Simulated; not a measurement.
# FeBr2, r2SCAN: a self-consistent calculation at fixed positions

Program: an electronic-structure code (development build), plane waves with its own PAW datasets. The cell is a known structure type with other elements put in, at an estimated volume. It was generated, and needn't be a real material.

## Input

Lengths are in Å, energies in eV and positions fractional. Keys for the starting density, mixing and convergence are left out.

```yaml
crystal:
  lattice:
    - [3.774933, 0.0, 0.0]
    - [-1.887466, 3.269193, 0.0]
    - [0.0, -2.179458, 6.051388]
  atoms:
    - { symbol: Fe, position: [0.0, 0.0, 0.0] }
    - { symbol: Br, position: [0.58673, 0.17347, 0.7602] }
    - { symbol: Br, position: [0.41327, 0.82653, 0.2398] }
kpoints:
  mp_grid: { grid: [6, 6, 3], shift: [0.0, 0.5, 0.0] }
magnetization:
  spin_polarized: false
scf:
  occupations: { method: fermi_dirac }
  lower_state_search: "off"
hamiltonian:
  pseudopotentials: { kind: paw }
  xc: r2scan
basis:
  ecutwfc: 500
```

## Result

- Free energy: -10071.9356 eV per cell, -3357.3119 eV per atom (its zero depends on the PAW datasets)
- Energy extrapolated to zero smearing: -10071.9348 eV per cell
- Valence electrons: 30
- k-points at the start of the run: 33
- Spin: not polarised

Electrons near each atom are the smooth valence density's integral over a sphere (radii in Å: Fe 1.40, Br 1.40). The spheres may overlap, only waves up to 11 Å⁻¹ are summed, and the values aren't ionic charges.

| Atom | Electrons |
|---|---|
| Fe 1 | 15.22 |
| Br 2 | 6.09 |
| Br 3 | 6.09 |

Long-wave Fourier components of the smooth valence density, as the integral over the cell of the density times exp(-iG·r), in electrons:

| h k l | d, Å | Re | Im |
|---|---|---|---|
| 0 0 1 | 6.051 | 15.2 | 0.00 |
| 0 1 -1 | 3.217 | 6.34 | 0.00 |
| 1 0 0 | 3.217 | 6.34 | 0.00 |
| 1 -1 0 | 3.217 | 6.34 | 0.00 |
| 0 1 0 | 3.076 | 14.3 | 0.00 |
| 1 0 -1 | 3.076 | 14.3 | 0.00 |
| 1 -1 1 | 3.076 | 14.3 | 0.00 |
| 0 0 2 | 3.026 | 5.74 | 0.00 |
| 0 1 -2 | 2.653 | 8.04 | 0.00 |
| 1 0 1 | 2.653 | 8.04 | 0.00 |
| 1 -1 -1 | 2.653 | 8.04 | 0.00 |
| 0 1 1 | 2.429 | 13.0 | 0.00 |
| 1 0 -2 | 2.429 | 13.0 | 0.00 |
| 1 -1 2 | 2.429 | 13.0 | 0.00 |

This state isn't known to be the ground state. Spin polarisation was switched off, and a magnetic state may lie much lower.
